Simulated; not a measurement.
# SrO6GeTe, a composed functional: a self-consistent calculation at fixed positions

Program: an electronic-structure code (development build), plane waves with its own PAW datasets. The cell is disordered. It was generated, and needn't be a real material.

## Input

Lengths are in Å, energies in eV and positions fractional. Keys for the starting density, mixing and convergence are left out.

```yaml
crystal:
  lattice:
    - [4.982906, 0.28251, 0.485417]
    - [0.57095, 4.283246, -0.221066]
    - [-0.588686, 0.174837, 5.658763]
  atoms:
    - { symbol: Sr, position: [0.389099, 0.50555, 0.97046] }
    - { symbol: O, position: [0.930408, 0.250271, 0.018813] }
    - { symbol: O, position: [0.923937, 0.627496, 0.707856] }
    - { symbol: O, position: [0.056838, 0.356174, 0.314395] }
    - { symbol: O, position: [0.577874, 0.490458, 0.51931] }
    - { symbol: O, position: [0.730353, 0.931771, 0.914034] }
    - { symbol: O, position: [0.873988, 0.723549, 0.181133] }
    - { symbol: Ge, position: [0.024268, 0.10023, 0.644382] }
    - { symbol: Te, position: [0.487209, 0.003397, 0.382856] }
kpoints:
  mp_grid: { grid: [4, 4, 3], shift: [0.0, 0.5, 0.5] }
magnetization:
  spin_polarized: false
scf:
  occupations: { method: gaussian, width: 0.0106 }
  lower_state_search: "off"
hamiltonian:
  pseudopotentials: { kind: paw }
  xc: { exchange: pbe, correlation: pbe }
basis:
  ecutwfc: 420
```

## Result

- Free energy: -18208.5222 eV per cell, -2023.1691 eV per atom (its zero depends on the PAW datasets)
- Energy extrapolated to zero smearing: -18208.5221 eV per cell
- Valence electrons: 76
- k-points at the start of the run: 24
- Spin: not polarised

Electrons near each atom are the smooth valence density's integral over a sphere (radii in Å: Sr 1.40, O 0.95, Ge 1.40, Te 1.40). The spheres may overlap, only waves up to 11 Å⁻¹ are summed, and the values aren't ionic charges.

| Atom | Electrons |
|---|---|
| Sr 1 | 8.03 |
| O 2 | 5.37 |
| O 3 | 5.41 |
| O 4 | 5.40 |
| O 5 | 5.46 |
| O 6 | 5.37 |
| O 7 | 5.35 |
| Ge 8 | 12.69 |
| Te 9 | 13.92 |

Long-wave Fourier components of the smooth valence density, as the integral over the cell of the density times exp(-iG·r), in electrons:

| h k l | d, Å | Re | Im |
|---|---|---|---|
| 0 0 1 | 5.689 | -6.58 | 0.19 |
| 1 0 0 | 4.931 | 6.58 | 7.13 |
| 0 1 0 | 4.252 | 6.16 | -5.20 |
| 1 0 1 | 3.728 | 2.23 | 13.7 |
| 1 0 -1 | 3.723 | 5.69 | -6.78 |
| 1 1 0 | 3.556 | -7.41 | -5.12 |
| 0 1 -1 | 3.462 | -8.54 | 3.51 |
| 0 1 1 | 3.352 | -7.16 | 4.14 |
| 1 1 -1 | 3.053 | 2.20 | -3.97 |
| 1 1 1 | 2.979 | 4.27 | 23.7 |
| 1 -1 0 | 2.965 | 5.80 | 8.49 |
| 0 0 2 | 2.844 | 3.61 | 0.68 |
| 1 -1 1 | 2.656 | 0.48 | 19.1 |
| 1 -1 -1 | 2.603 | 2.96 | -3.54 |

This state isn't known to be the ground state.
